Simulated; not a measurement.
# Ir2Li2In4, PBE with spin-orbit coupling: a self-consistent calculation at fixed positions

Program: an electronic-structure code (development build), plane waves with its own PAW datasets. The cell is strained, with displaced atoms. It was generated, and needn't be a real material.

## Input

Lengths are in Å, energies in eV and positions fractional. Keys for the starting density, mixing and convergence are left out.

```yaml
crystal:
  lattice:
    - [-3.362199, 6.574235, 3.209577]
    - [3.34445, -0.013922, 3.219671]
    - [3.259236, 3.199989, 0.071293]
  atoms:
    - { symbol: Ir, position: [0.963897, 0.00457, 0.976538] }
    - { symbol: Ir, position: [0.519096, 0.593425, 0.974564] }
    - { symbol: Li, position: [0.272798, 0.749286, 0.471812] }
    - { symbol: Li, position: [0.74317, 0.24569, 0.499655] }
    - { symbol: In, position: [0.146721, 0.463234, 0.215637] }
    - { symbol: In, position: [0.610381, 0.853076, 0.32461] }
    - { symbol: In, position: [0.392548, 0.113421, 0.740326] }
    - { symbol: In, position: [0.875021, 0.554877, 0.784034] }
kpoints:
  mp_grid: { grid: [3, 5, 5], shift: [0.5, 0.5, 0.5] }
magnetization:
  noncollinear: true
  spin_orbit: true
scf:
  occupations: { method: gaussian, width: 0.0243 }
hamiltonian:
  pseudopotentials: { kind: paw_fr }
  xc: pbe
basis:
  ecutwfc: 420
```

## Result

- Free energy: -46742.6114 eV per cell, -5842.8264 eV per atom (its zero depends on the PAW datasets)
- Energy extrapolated to zero smearing: -46742.6109 eV per cell
- Valence electrons: 92
- k-points at the start of the run: 38
- Spin: spinor wavefunctions, with every site's spin moment under 0.01 μB

Electrons near each atom are the smooth valence density's integral over a sphere (radii in Å: Ir 1.40, Li 1.40, In 1.40). The spheres may overlap, only waves up to 11 Å⁻¹ are summed, and the values aren't ionic charges.

| Atom | Electrons |
|---|---|
| Ir 1 | 16.00 |
| Ir 2 | 16.22 |
| Li 3 | 2.96 |
| Li 4 | 2.98 |
| In 5 | 11.56 |
| In 6 | 11.87 |
| In 7 | 11.72 |
| In 8 | 11.75 |

Long-wave Fourier components of the smooth valence density, as its integral over the cell times exp(-iG·r), in electrons:

| h k l | d, Å | Re | Im |
|---|---|---|---|
| 1 0 0 | 7.553 | -3.57 | 4.55 |
| 0 1 1 | 3.967 | 2.13 | 6.25 |
| 0 1 0 | 3.868 | -2.92 | 8.75 |
| 1 0 1 | 3.853 | 2.79 | 1.58 |
| 1 -1 0 | 3.783 | 9.61 | 9.14 |
| 2 0 0 | 3.777 | 19.7 | 3.14 |
| 1 1 1 | 3.765 | 25.9 | -3.48 |
| 0 0 1 | 3.655 | 18.5 | 4.23 |
| 1 -1 -1 | 3.304 | -6.31 | 2.69 |
| 2 0 1 | 3.245 | -8.18 | 11.0 |
| 1 1 0 | 3.180 | -6.76 | -4.78 |
| 2 -1 0 | 3.044 | -2.43 | 1.68 |
| 2 1 1 | 2.980 | 3.83 | 10.1 |
| 1 0 -1 | 2.918 | 8.02 | 1.29 |

This state isn't known to be the ground state.
